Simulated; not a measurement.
# Eu8Ga8Sn8, PBE: a self-consistent calculation at fixed positions

Program: an electronic-structure code (development build), plane waves with its own PAW datasets. The cell is strained, with displaced atoms. It was generated, and needn't be a real material.

## Input

Lengths are in Å, energies in eV and positions fractional. Keys for the starting density, mixing and convergence are left out.

```yaml
crystal:
  lattice:
    - [6.336843, 3.644974, -0.037579]
    - [-2.257432, 3.896382, -0.0552]
    - [0.035184, -0.234221, 18.522639]
  atoms:
    - { symbol: Eu, position: [0.029887, 0.020124, 0.001186] }
    - { symbol: Eu, position: [0.514387, 0.495373, 0.004488] }
    - { symbol: Eu, position: [0.011547, 0.040669, 0.510615] }
    - { symbol: Eu, position: [0.4742, 0.546602, 0.498215] }
    - { symbol: Eu, position: [0.989792, 0.975899, 0.235553] }
    - { symbol: Eu, position: [0.465083, 0.525098, 0.249821] }
    - { symbol: Eu, position: [0.982888, 0.029465, 0.738321] }
    - { symbol: Eu, position: [0.492164, 0.547049, 0.741771] }
    - { symbol: Ga, position: [0.377109, 0.996675, 0.183568] }
    - { symbol: Ga, position: [0.866297, 0.48747, 0.167936] }
    - { symbol: Ga, position: [0.140619, 0.517482, 0.66811] }
    - { symbol: Ga, position: [0.678782, 0.993223, 0.670613] }
    - { symbol: Ga, position: [0.339036, 0.997967, 0.324914] }
    - { symbol: Ga, position: [0.850899, 0.433875, 0.347679] }
    - { symbol: Ga, position: [0.177955, 0.432372, 0.845535] }
    - { symbol: Ga, position: [0.641787, 0.004632, 0.840117] }
    - { symbol: Sn, position: [0.196616, 0.477151, 0.115647] }
    - { symbol: Sn, position: [0.646517, 0.953059, 0.118005] }
    - { symbol: Sn, position: [0.332032, 0.02355, 0.618996] }
    - { symbol: Sn, position: [0.831902, 0.472654, 0.624504] }
    - { symbol: Sn, position: [0.156257, 0.550383, 0.367412] }
    - { symbol: Sn, position: [0.658046, 0.976068, 0.373626] }
    - { symbol: Sn, position: [0.372858, 0.011628, 0.872002] }
    - { symbol: Sn, position: [0.829714, 0.44835, 0.873504] }
kpoints:
  mp_grid: { grid: [3, 4, 1], shift: [0.5, 0.0, 0.5] }
magnetization:
  spin_polarized: false
scf:
  occupations: { method: fermi_dirac }
  lower_state_search: "off"
hamiltonian:
  pseudopotentials: { kind: paw }
  xc: pbe
basis:
  ecutwfc: 420
```

## Result

- Free energy: -148542.0777 eV per cell, -6189.2532 eV per atom (its zero depends on the PAW datasets)
- Energy extrapolated to zero smearing: -148538.6269 eV per cell
- Valence electrons: 352
- k-points at the start of the run: 7
- Spin: not polarised

Electrons near each atom are the smooth valence density's integral over a sphere (radii in Å: Eu 1.40, Ga 1.40, Sn 1.40). The spheres may overlap, only waves up to 11 Å⁻¹ are summed, and the values aren't ionic charges.

| Atom | Electrons |
|---|---|
| Eu 1 | 14.68 |
| Eu 2 | 14.71 |
| Eu 3 | 14.70 |
| Eu 4 | 14.66 |
| Eu 5 | 14.90 |
| Eu 6 | 15.02 |
| Eu 7 | 14.95 |
| Eu 8 | 14.86 |
| Ga 9 | 12.50 |
| Ga 10 | 12.17 |
| Ga 11 | 12.29 |
| Ga 12 | 12.32 |
| Ga 13 | 12.34 |
| Ga 14 | 12.23 |
| Ga 15 | 12.14 |
| Ga 16 | 12.70 |
| Sn 17 | 12.39 |
| Sn 18 | 12.46 |
| Sn 19 | 12.38 |
| Sn 20 | 12.54 |
| Sn 21 | 12.51 |
| Sn 22 | 12.41 |
| Sn 23 | 12.78 |
| Sn 24 | 12.42 |

Long-wave Fourier components of the smooth valence density, as its integral over the cell times exp(-iG·r), in electrons:

| h k l | d, Å | Re | Im |
|---|---|---|---|
| 0 0 1 | 18.518 | 0.34 | -0.27 |
| 0 0 2 | 9.259 | -47.4 | -6.03 |
| 1 0 0 | 7.310 | -5.61 | -6.05 |
| 1 0 -1 | 6.822 | 1.06 | -1.87 |
| 1 0 1 | 6.777 | -13.9 | 2.46 |
| 0 0 3 | 6.173 | 4.45 | 5.86 |
| 1 0 -2 | 5.765 | 2.32 | 5.87 |
| 1 0 2 | 5.710 | 1.84 | -7.97 |
| 1 0 -3 | 4.739 | -2.08 | 2.09 |
| 1 0 3 | 4.693 | 16.4 | 2.53 |
| 0 0 4 | 4.630 | -27.7 | 3.64 |
| 0 1 0 | 4.502 | 2.92 | -5.28 |
| 0 1 -1 | 4.399 | -11.4 | -7.29 |
| 0 1 1 | 4.351 | 11.1 | -5.28 |

This state isn't known to be the ground state.
